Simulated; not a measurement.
# Hf4, PBEsol: a self-consistent calculation at fixed positions

Program: an electronic-structure code (development build), plane waves with its own PAW datasets. The cell is a known structure type with other elements put in, at an estimated volume. It was generated, and needn't be a real material.

## Input

Lengths are in Å, energies in eV and positions fractional. Keys for the starting density, mixing and convergence are left out.

```yaml
crystal:
  lattice:
    - [1.564454, 2.709711, 0.0]
    - [-1.564454, 2.709711, 0.0]
    - [0.0, 0.0, 10.132471]
  atoms:
    - { symbol: Hf, position: [0.0, 0.0, 0.0] }
    - { symbol: Hf, position: [0.0, 0.0, 0.5] }
    - { symbol: Hf, position: [0.33333, 0.33334, 0.75] }
    - { symbol: Hf, position: [0.66666, 0.66667, 0.25] }
kpoints:
  mp_grid: { grid: [7, 7, 2], shift: [0.0, 0.0, 0.5] }
magnetization:
  spin_polarized: false
scf:
  occupations: { method: fermi_dirac }
  lower_state_search: "off"
hamiltonian:
  pseudopotentials: { kind: paw }
  xc: pbesol
basis:
  ecutwfc: 420
```

## Result

- Free energy: -62391.9401 eV per cell, -15597.9850 eV per atom (its zero depends on the PAW datasets)
- Energy extrapolated to zero smearing: -62391.8480 eV per cell
- Valence electrons: 104
- k-points at the start of the run: 8
- Spin: not polarised

Electrons near each atom are the smooth valence density's integral over a sphere (radii in Å: Hf 1.40). The spheres may overlap, only waves up to 11 Å⁻¹ are summed, and the values aren't ionic charges.

| Atom | Electrons |
|---|---|
| Hf 1 | 24.08 |
| Hf 2 | 24.08 |
| Hf 3 | 24.09 |
| Hf 4 | 24.09 |

Long-wave Fourier components of the smooth valence density, as its integral over the cell times exp(-iG·r), in electrons:

| h k l | d, Å | Re | Im |
|---|---|---|---|
| 0 1 0 | 2.710 | 16.2 | 0.00 |
| 1 1 0 | 2.710 | 16.2 | 0.00 |
| 1 0 0 | 2.710 | 16.2 | 0.00 |
| 0 1 1 | 2.618 | 27.2 | 0.00 |
| 0 1 -1 | 2.618 | -27.2 | 0.00 |
| 1 0 1 | 2.618 | 27.2 | 0.00 |
| 1 0 -1 | 2.618 | -27.2 | 0.00 |
| 1 1 1 | 2.618 | -27.2 | 0.00 |
| 1 1 -1 | 2.618 | 27.2 | 0.00 |
| 0 0 4 | 2.533 | 61.2 | 0.00 |
| 0 1 2 | 2.389 | 43.6 | 0.00 |
| 0 1 -2 | 2.389 | 43.6 | 0.00 |
| 1 0 2 | 2.389 | 43.6 | 0.00 |
| 1 0 -2 | 2.389 | 43.6 | 0.00 |

This state isn't known to be the ground state.
